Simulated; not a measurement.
# Co2Nb2Sn2, HSE06: a self-consistent calculation at fixed positions

Program: an electronic-structure code (development build), plane waves with its own PAW datasets. The cell is strained, with displaced atoms. It was generated, and needn't be a real material.

## Input

Lengths are in Å, energies in eV and positions fractional. Keys for the starting density, mixing and convergence are left out.

```yaml
crystal:
  lattice:
    - [-2.988982, 5.855301, 2.921875]
    - [2.920492, -0.032804, 2.918993]
    - [2.913512, 2.902827, -0.025824]
  atoms:
    - { symbol: Co, position: [0.242947, 0.754189, 0.456413] }
    - { symbol: Co, position: [0.743501, 0.225731, 0.576085] }
    - { symbol: Nb, position: [0.014043, 0.038347, 0.983554] }
    - { symbol: Nb, position: [0.506301, 0.472106, 0.037566] }
    - { symbol: Sn, position: [0.143393, 0.353125, 0.29194] }
    - { symbol: Sn, position: [0.642582, 0.882728, 0.251743] }
kpoints:
  mp_grid: { grid: [2, 3, 3], shift: [0, 0, 0] }
magnetization:
  spin_polarized: false
scf:
  occupations: { method: fermi_dirac }
hamiltonian:
  pseudopotentials: { kind: paw }
  xc: hse06
basis:
  ecutwfc: 420
```

## Result

The hybrid ran on the mesh above. Its free energy and density were then corrected to a 3×5×5 mesh, by adding the change that a PBE run showed between the two meshes.

- Free energy: -31405.2088 eV per cell, -5234.2015 eV per atom (its zero depends on the PAW datasets)
- Valence electrons: 88
- k-points at the start of the run: 10
- Spin: not polarised

Electrons near each atom are the smooth valence density's integral over a sphere (radii in Å: Co 1.39, Nb 1.40, Sn 1.40). The spheres may overlap, only waves up to 11 Å⁻¹ are summed, and the values aren't ionic charges.

| Atom | Electrons |
|---|---|
| Co 1 | 17.12 |
| Co 2 | 17.01 |
| Nb 3 | 11.58 |
| Nb 4 | 11.52 |
| Sn 5 | 13.26 |
| Sn 6 | 13.12 |

Long-wave Fourier components of the smooth valence density, as the integral over the cell of the density times exp(-iG·r), in electrons:

| h k l | d, Å | Re | Im |
|---|---|---|---|
| 1 0 0 | 6.800 | -0.03 | -0.58 |
| 0 1 0 | 3.539 | 3.65 | -4.32 |
| 1 0 1 | 3.525 | -11.1 | 4.97 |
| 0 1 1 | 3.512 | 8.19 | -0.53 |
| 2 0 0 | 3.400 | -15.7 | -21.9 |
| 1 -1 0 | 3.398 | -8.97 | 17.8 |
| 0 0 1 | 3.387 | -12.3 | -16.1 |
| 1 1 1 | 3.348 | -7.18 | 14.8 |
| 1 -1 -1 | 2.934 | 21.0 | 2.76 |
| 1 1 0 | 2.933 | 21.5 | 2.53 |
| 2 0 1 | 2.923 | 21.0 | 2.80 |
| 2 -1 0 | 2.705 | -1.24 | 0.61 |
| 1 0 -1 | 2.701 | 7.33 | 0.22 |
| 2 1 1 | 2.667 | -6.83 | -1.84 |

This state isn't known to be the ground state. Spin polarisation was switched off, and a magnetic state may lie much lower.
